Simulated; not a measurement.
# Cd2Si2Li4S8, a composed functional: a self-consistent calculation at fixed positions

Program: an electronic-structure code (development build), plane waves with its own PAW datasets. The cell is a known structure type with other elements put in, then strained and with its atoms displaced. It was generated, and needn't be a real material.

## Input

Lengths are in Å, energies in eV and positions fractional. Keys for the starting density, mixing and convergence are left out.

```yaml
crystal:
  lattice:
    - [7.712986, -0.038637, 0.005223]
    - [-0.034205, 6.848833, -0.064647]
    - [0.004299, -0.060107, 6.380129]
  atoms:
    - { symbol: Cd, position: [0.014064, 0.863075, 0.34942] }
    - { symbol: Cd, position: [0.488282, 0.154776, 0.89364] }
    - { symbol: Si, position: [0.486987, 0.820641, 0.343763] }
    - { symbol: Si, position: [0.972403, 0.206442, 0.852888] }
    - { symbol: Li, position: [0.782381, 0.669881, 0.860975] }
    - { symbol: Li, position: [0.726497, 0.316487, 0.37313] }
    - { symbol: Li, position: [0.240881, 0.660803, 0.873532] }
    - { symbol: Li, position: [0.245121, 0.343817, 0.347314] }
    - { symbol: S, position: [0.990229, 0.850197, 0.773976] }
    - { symbol: S, position: [0.5242, 0.160244, 0.260978] }
    - { symbol: S, position: [0.729168, 0.631361, 0.261437] }
    - { symbol: S, position: [0.762149, 0.346607, 0.748894] }
    - { symbol: S, position: [0.259596, 0.71367, 0.305417] }
    - { symbol: S, position: [0.228995, 0.319852, 0.735255] }
    - { symbol: S, position: [0.512013, 0.822057, 0.736331] }
    - { symbol: S, position: [0.002142, 0.19663, 0.237985] }
kpoints:
  mp_grid: { grid: [3, 3, 3], shift: [0.5, 0.0, 0.0] }
magnetization:
  spin_polarized: false
scf:
  occupations: { method: fermi_dirac }
  lower_state_search: "off"
hamiltonian:
  pseudopotentials: { kind: paw }
  xc: { exchange: r2scan, correlation: pbesol }
basis:
  ecutwfc: 500
```

## Result

- Free energy: -25941.6860 eV per cell, -1621.3554 eV per atom (its zero depends on the PAW datasets)
- Energy extrapolated to zero smearing: -25941.6860 eV per cell
- Valence electrons: 108
- k-points at the start of the run: 14
- Spin: not polarised

Electrons near each atom are the smooth valence density's integral over a sphere (radii in Å: Cd 1.40, Si 1.40, Li 1.40, S 1.32). The spheres may overlap, only waves up to 11 Å⁻¹ are summed, and the values aren't ionic charges.

| Atom | Electrons |
|---|---|
| Cd 1 | 18.89 |
| Cd 2 | 18.81 |
| Si 3 | 3.61 |
| Si 4 | 3.46 |
| Li 5 | 3.17 |
| Li 6 | 3.43 |
| Li 7 | 2.68 |
| Li 8 | 2.87 |
| S 9 | 5.36 |
| S 10 | 5.47 |
| S 11 | 5.32 |
| S 12 | 5.57 |
| S 13 | 5.85 |
| S 14 | 5.42 |
| S 15 | 5.34 |
| S 16 | 5.41 |

Long-wave Fourier components of the smooth valence density, as its integral over the cell times exp(-iG·r), in electrons:

| h k l | d, Å | Re | Im |
|---|---|---|---|
| 1 0 0 | 7.713 | 0.46 | -1.23 |
| 0 1 0 | 6.848 | 19.2 | -1.93 |
| 0 0 1 | 6.379 | 1.64 | -3.27 |
| 1 -1 0 | 5.146 | -0.79 | -24.1 |
| 1 1 0 | 5.096 | 2.19 | 17.5 |
| 1 0 1 | 4.919 | -19.0 | -16.7 |
| 1 0 -1 | 4.913 | -17.0 | 19.4 |
| 0 1 -1 | 4.712 | -13.7 | -13.4 |
| 0 1 1 | 4.624 | 16.7 | -19.3 |
| 1 -1 1 | 4.035 | -12.1 | -13.0 |
| 1 1 -1 | 4.007 | -14.1 | 19.4 |
| 1 -1 -1 | 3.976 | -6.47 | 5.38 |
| 1 1 1 | 3.956 | -13.8 | -12.2 |
| 2 0 0 | 3.856 | 25.1 | -2.00 |

This state isn't known to be the ground state.
